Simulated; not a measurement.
# Mg8Eu4, PBE: a self-consistent calculation at fixed positions

Program: an electronic-structure code (development build), plane waves with its own PAW datasets. The cell is strained, with displaced atoms. It was generated, and needn't be a real material.

## Input

Lengths are in Å, energies in eV and positions fractional. Keys for the starting density, mixing and convergence are left out.

```yaml
crystal:
  lattice:
    - [3.078492, 5.484576, -0.013517]
    - [-3.178708, 5.542437, -0.043656]
    - [0.048704, -0.053341, 10.437203]
  atoms:
    - { symbol: Mg, position: [0.862582, 0.787301, 0.250152] }
    - { symbol: Mg, position: [0.216958, 0.673103, 0.736863] }
    - { symbol: Mg, position: [0.299707, 0.827148, 0.223229] }
    - { symbol: Mg, position: [0.191216, 0.143078, 0.759318] }
    - { symbol: Mg, position: [0.847437, 0.303193, 0.261239] }
    - { symbol: Mg, position: [0.659275, 0.147838, 0.79165] }
    - { symbol: Eu, position: [0.419147, 0.254741, 0.048853] }
    - { symbol: Eu, position: [0.674889, 0.740174, 0.564155] }
    - { symbol: Eu, position: [0.321842, 0.324172, 0.438104] }
    - { symbol: Eu, position: [0.628608, 0.749576, 0.908094] }
    - { symbol: Mg, position: [0.925323, 0.973635, 0.007375] }
    - { symbol: Mg, position: [0.016089, 0.021413, 0.479675] }
kpoints:
  mp_grid: { grid: [4, 4, 2], shift: [0.5, 0.5, 0.5] }
magnetization:
  spin_polarized: false
scf:
  occupations: { method: fermi_dirac }
  lower_state_search: "off"
hamiltonian:
  pseudopotentials: { kind: paw }
  xc: pbe
basis:
  ecutwfc: 420
```

## Result

- Free energy: -50428.1478 eV per cell, -4202.3456 eV per atom (its zero depends on the PAW datasets)
- Energy extrapolated to zero smearing: -50426.3476 eV per cell
- Valence electrons: 148
- k-points at the start of the run: 16
- Spin: not polarised

Electrons near each atom are the smooth valence density's integral over a sphere (radii in Å: Mg 1.40, Eu 1.40). The spheres may overlap, only waves up to 11 Å⁻¹ are summed, and the values aren't ionic charges.

| Atom | Electrons |
|---|---|
| Mg 1 | 8.87 |
| Mg 2 | 8.84 |
| Mg 3 | 8.84 |
| Mg 4 | 8.89 |
| Mg 5 | 8.87 |
| Mg 6 | 9.02 |
| Eu 7 | 14.79 |
| Eu 8 | 14.69 |
| Eu 9 | 14.68 |
| Eu 10 | 14.80 |
| Mg 11 | 9.05 |
| Mg 12 | 8.87 |

Long-wave Fourier components of the smooth valence density, as its integral over the cell times exp(-iG·r), in electrons:

| h k l | d, Å | Re | Im |
|---|---|---|---|
| 0 0 1 | 10.436 | 2.42 | 2.24 |
| 1 1 0 | 5.513 | -9.75 | 9.82 |
| 0 1 0 | 5.484 | 19.9 | 3.63 |
| 1 0 0 | 5.399 | -9.15 | 2.42 |
| 0 0 2 | 5.218 | 2.63 | 8.09 |
| 1 1 -1 | 4.895 | -0.01 | 14.6 |
| 0 1 -1 | 4.882 | 16.3 | -4.96 |
| 1 1 1 | 4.854 | 6.67 | 0.87 |
| 0 1 1 | 4.829 | 1.28 | 2.63 |
| 1 0 1 | 4.801 | -12.0 | -3.58 |
| 1 0 -1 | 4.789 | -9.19 | 17.6 |
| 1 1 -2 | 3.809 | -15.7 | 13.5 |
| 0 1 -2 | 3.806 | -4.25 | -6.41 |
| 1 1 2 | 3.771 | -14.9 | 8.87 |

This state isn't known to be the ground state.
